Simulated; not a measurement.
# ZnSb2, r2SCAN: a self-consistent calculation at fixed positions

Program: an electronic-structure code (development build), plane waves with its own PAW datasets. The cell is a known structure type with other elements put in, at an estimated volume. It was generated, and needn't be a real material.

## Input

Lengths are in Å, energies in eV and positions fractional. Keys for the starting density, mixing and convergence are left out.

```yaml
crystal:
  lattice:
    - [3.802521, 0.0, 0.0]
    - [-1.90126, 3.29308, 0.0]
    - [0.0, -2.195383, 6.056222]
  atoms:
    - { symbol: Zn, position: [0.0, 0.0, 0.0] }
    - { symbol: Sb, position: [0.25, 0.5, 0.75] }
    - { symbol: Sb, position: [0.75, 0.5, 0.25] }
kpoints:
  mp_grid: { grid: [6, 6, 3], shift: [0.0, 0.0, 0.5] }
magnetization:
  spin_polarized: false
scf:
  occupations: { method: methfessel_paxton, width: 0.0133 }
  lower_state_search: "off"
hamiltonian:
  pseudopotentials: { kind: paw }
  xc: r2scan
basis:
  ecutwfc: 500
```

## Result

- Free energy: -16322.8697 eV per cell, -5440.9566 eV per atom (its zero depends on the PAW datasets)
- Energy extrapolated to zero smearing: -16322.8696 eV per cell
- Valence electrons: 42
- k-points at the start of the run: 34
- Spin: not polarised

Electrons near each atom are the smooth valence density's integral over a sphere (radii in Å: Zn 1.40, Sb 1.40). The spheres may overlap, only waves up to 11 Å⁻¹ are summed, and the values aren't ionic charges.

| Atom | Electrons |
|---|---|
| Zn 1 | 11.60 |
| Sb 2 | 13.04 |
| Sb 3 | 13.04 |

Long-wave Fourier components of the smooth valence density, as its integral over the cell times exp(-iG·r), in electrons:

| h k l | d, Å | Re | Im |
|---|---|---|---|
| 0 0 1 | 6.056 | 10.8 | 0.00 |
| 0 1 -1 | 3.240 | 8.82 | 0.00 |
| 1 -1 0 | 3.240 | 8.80 | 0.00 |
| 1 0 0 | 3.240 | 8.80 | 0.00 |
| 0 1 0 | 3.096 | -9.56 | 0.00 |
| 1 0 -1 | 3.096 | -9.52 | 0.00 |
| 1 -1 1 | 3.096 | -9.52 | 0.00 |
| 0 0 2 | 3.028 | -9.31 | 0.00 |
| 0 1 -2 | 2.666 | 23.7 | 0.00 |
| 1 0 1 | 2.666 | 23.7 | 0.00 |
| 1 -1 -1 | 2.666 | 23.7 | 0.00 |
| 0 1 1 | 2.440 | 7.38 | 0.00 |
| 1 0 -2 | 2.440 | 7.36 | 0.00 |
| 1 -1 2 | 2.440 | 7.36 | 0.00 |

This state isn't known to be the ground state.
